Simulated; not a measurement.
# Al2LuGe2, PBE: a self-consistent calculation at fixed positions

Program: an electronic-structure code (development build), plane waves with its own PAW datasets. The cell is strained, with displaced atoms. It was generated, and needn't be a real material.

## Input

Lengths are in Å, energies in eV and positions fractional. Keys for the starting density, mixing and convergence are left out.

```yaml
crystal:
  lattice:
    - [4.187113, 0.016519, 0.048413]
    - [-2.079251, 3.643348, 0.008683]
    - [0.076983, 0.06039, 6.512469]
  atoms:
    - { symbol: Al, position: [0.381828, 0.648821, 0.627503] }
    - { symbol: Al, position: [0.648422, 0.337825, 0.377597] }
    - { symbol: Lu, position: [0.986334, 0.015135, 0.976357] }
    - { symbol: Ge, position: [0.394481, 0.6931, 0.233257] }
    - { symbol: Ge, position: [0.681929, 0.304919, 0.737363] }
kpoints:
  mp_grid: { grid: [5, 5, 3], shift: [0.5, 0.0, 0.0] }
magnetization:
  spin_polarized: false
scf:
  occupations: { method: fermi_dirac }
  lower_state_search: "off"
hamiltonian:
  pseudopotentials: { kind: paw }
  xc: pbe
basis:
  ecutwfc: 420
```

## Result

- Free energy: -24398.3439 eV per cell, -4879.6688 eV per atom (its zero depends on the PAW datasets)
- Energy extrapolated to zero smearing: -24398.3176 eV per cell
- Valence electrons: 59
- k-points at the start of the run: 38
- Spin: not polarised

Electrons near each atom are the smooth valence density's integral over a sphere (radii in Å: Al 1.40, Lu 1.40, Ge 1.40). The spheres may overlap, only waves up to 11 Å⁻¹ are summed, and the values aren't ionic charges.

| Atom | Electrons |
|---|---|
| Al 1 | 2.28 |
| Al 2 | 2.24 |
| Lu 3 | 22.94 |
| Ge 4 | 13.25 |
| Ge 5 | 13.40 |

Long-wave Fourier components of the smooth valence density, as its integral over the cell times exp(-iG·r), in electrons:

| h k l | d, Å | Re | Im |
|---|---|---|---|
| 0 0 1 | 6.510 | 19.7 | 3.43 |
| 0 1 0 | 3.651 | 10.4 | -1.90 |
| 1 0 0 | 3.644 | 4.67 | 4.97 |
| 1 -1 0 | 3.620 | 7.30 | 6.26 |
| 0 0 2 | 3.255 | -2.87 | 1.53 |
| 1 0 1 | 3.220 | 2.76 | 6.39 |
| 0 1 1 | 3.209 | 36.4 | 2.81 |
| 1 -1 1 | 3.179 | 32.9 | 3.26 |
| 0 1 -1 | 3.160 | -0.55 | -2.57 |
| 1 -1 -1 | 3.149 | 2.41 | 6.20 |
| 1 0 -1 | 3.140 | 32.1 | -6.14 |
| 1 0 2 | 2.464 | 24.1 | 5.08 |
| 0 1 2 | 2.452 | 21.0 | 4.22 |
| 1 -1 2 | 2.434 | 22.5 | 6.22 |

This state isn't known to be the ground state.
